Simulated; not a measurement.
# Si4Nb4Rh4, a composed functional: a self-consistent calculation at fixed positions

Program: an electronic-structure code (development build), plane waves with its own PAW datasets. The cell is a known structure type with other elements put in, then strained and with its atoms displaced. It was generated, and needn't be a real material.

## Input

Lengths are in Å, energies in eV and positions fractional. Keys for the starting density, mixing and convergence are left out.

```yaml
crystal:
  lattice:
    - [6.415344, -0.170921, -0.001007]
    - [-0.100603, 3.737566, -0.020789]
    - [-0.001155, -0.040491, 7.272565]
  atoms:
    - { symbol: Si, position: [0.777043, 0.198518, 0.614565] }
    - { symbol: Si, position: [0.709533, 0.716225, 0.125324] }
    - { symbol: Si, position: [0.274682, 0.254523, 0.864566] }
    - { symbol: Si, position: [0.213139, 0.738616, 0.352389] }
    - { symbol: Nb, position: [0.011818, 0.213513, 0.181264] }
    - { symbol: Nb, position: [0.464743, 0.75292, 0.668028] }
    - { symbol: Nb, position: [0.499685, 0.254235, 0.331525] }
    - { symbol: Nb, position: [0.948896, 0.694752, 0.838875] }
    - { symbol: Rh, position: [0.120867, 0.232298, 0.560173] }
    - { symbol: Rh, position: [0.370722, 0.714763, 0.054625] }
    - { symbol: Rh, position: [0.669452, 0.263718, 0.909248] }
    - { symbol: Rh, position: [0.85012, 0.742715, 0.466538] }
kpoints:
  mp_grid: { grid: [3, 5, 3], shift: [0.0, 0.5, 0.0] }
magnetization:
  spin_polarized: false
scf:
  occupations: { method: fermi_dirac }
  lower_state_search: "off"
hamiltonian:
  pseudopotentials: { kind: paw }
  xc: { exchange: { rpw86: 0.33, rpbe: 0.67 }, correlation: pbe }
basis:
  ecutwfc: 420
```

## Result

- Free energy: -46543.8634 eV per cell, -3878.6553 eV per atom (its zero depends on the PAW datasets)
- Energy extrapolated to zero smearing: -46543.7738 eV per cell
- Valence electrons: 136
- k-points at the start of the run: 23
- Spin: not polarised

Electrons near each atom are the smooth valence density's integral over a sphere (radii in Å: Si 1.40, Nb 1.40, Rh 1.40). The spheres may overlap, only waves up to 11 Å⁻¹ are summed, and the values aren't ionic charges.

| Atom | Electrons |
|---|---|
| Si 1 | 4.89 |
| Si 2 | 4.17 |
| Si 3 | 4.01 |
| Si 4 | 4.11 |
| Nb 5 | 11.37 |
| Nb 6 | 11.37 |
| Nb 7 | 11.36 |
| Nb 8 | 11.50 |
| Rh 9 | 16.79 |
| Rh 10 | 16.78 |
| Rh 11 | 16.86 |
| Rh 12 | 16.91 |

Long-wave Fourier components of the smooth valence density, as the integral over the cell of the density times exp(-iG·r), in electrons:

| h k l | d, Å | Re | Im |
|---|---|---|---|
| 0 0 1 | 7.272 | -2.32 | 4.66 |
| 1 0 0 | 6.408 | 1.81 | 4.30 |
| 1 0 -1 | 4.810 | -9.47 | -0.11 |
| 1 0 1 | 4.806 | -20.6 | 1.54 |
| 0 1 0 | 3.733 | -4.01 | -0.44 |
| 0 0 2 | 3.636 | 17.1 | 0.93 |
| 0 1 -1 | 3.336 | -0.20 | 3.19 |
| 0 1 1 | 3.306 | -9.99 | -0.76 |
| 1 -1 0 | 3.304 | 2.54 | 3.21 |
| 2 0 0 | 3.204 | 12.5 | 7.28 |
| 1 0 -2 | 3.163 | 25.2 | 3.57 |
| 1 0 2 | 3.162 | -18.5 | -0.89 |
| 1 1 0 | 3.153 | 2.13 | -5.01 |
| 1 -1 1 | 3.019 | -22.7 | -2.56 |

This state isn't known to be the ground state.
